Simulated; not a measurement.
# WO3K, PBEsol +U with spin-orbit coupling: a self-consistent calculation at fixed positions

Program: an electronic-structure code (development build), plane waves with its own PAW datasets. The cell is a known structure type with other elements put in, at an estimated volume. It was generated, and needn't be a real material.

## Input

Lengths are in Å, energies in eV and positions fractional. Keys for the starting density, mixing and convergence are left out.

```yaml
crystal:
  lattice:
    - [3.97531881, 0.0, 0.0]
    - [0.0, 3.97531881, 0.0]
    - [0.0, 0.0, 3.97531881]
  atoms:
    - { symbol: W, position: [0.0, 0.0, 0.0] }
    - { symbol: O, position: [0.5, 0.0, 0.0] }
    - { symbol: O, position: [0.0, 0.5, 0.0] }
    - { symbol: O, position: [0.0, 0.0, 0.5] }
    - { symbol: K, position: [0.5, 0.5, 0.5] }
kpoints:
  mp_grid: { grid: [5, 5, 5], shift: [0.5, 0.5, 0.5] }
magnetization:
  noncollinear: true
  spin_orbit: true
scf:
  occupations: { method: fermi_dirac }
hamiltonian:
  pseudopotentials: { kind: paw_fr }
  xc: pbesol
  hubbard:
    projectors: all-electron-ortho-atomic
    sites: [{ species: W, l: d, u: 4.03, j: 0.49 }]
basis:
  ecutwfc: 420
```

## Result

- Free energy: -13478.5736 eV per cell, -2695.7147 eV per atom (its zero depends on the PAW datasets)
- Energy extrapolated to zero smearing: -13478.5643 eV per cell
- Valence electrons: 41
- k-points at the start of the run: 10
- Spin: spinor wavefunctions, with every site's spin moment under 0.01 μB

Electrons near each atom are the smooth valence density's integral over a sphere (radii in Å: W 1.40, O 0.95, K 1.40). The spheres may overlap, only waves up to 11 Å⁻¹ are summed, and the values aren't ionic charges.

| Atom | Electrons |
|---|---|
| W 1 | 12.99 |
| O 2 | 5.74 |
| O 3 | 5.74 |
| O 4 | 5.74 |
| K 5 | 7.94 |

Eigenvalues of the Hubbard occupation matrices (spin and orbital together):

- W 1 5d: 0.34 0.34 0.34 0.34 0.38 0.38 0.48 0.48 0.48 0.48

Long-wave Fourier components of the smooth valence density, as its integral over the cell times exp(-iG·r), in electrons:

| h k l | d, Å | Re | Im |
|---|---|---|---|
| 0 0 1 | 3.975 | 8.04 | 0.00 |
| 0 1 0 | 3.975 | 8.04 | 0.00 |
| 1 0 0 | 3.975 | 8.04 | 0.00 |
| 0 1 1 | 2.811 | 7.07 | 0.00 |
| 0 1 -1 | 2.811 | 7.07 | 0.00 |
| 1 0 1 | 2.811 | 7.07 | 0.00 |
| 1 0 -1 | 2.811 | 7.07 | 0.00 |
| 1 1 0 | 2.811 | 7.07 | 0.00 |
| 1 -1 0 | 2.811 | 7.07 | 0.00 |
| 1 1 1 | 2.295 | -9.37 | 0.00 |
| 1 1 -1 | 2.295 | -9.37 | 0.00 |
| 1 -1 1 | 2.295 | -9.37 | 0.00 |
| 1 -1 -1 | 2.295 | -9.37 | 0.00 |
| 0 0 2 | 1.988 | 15.7 | 0.00 |

This state isn't known to be the ground state.
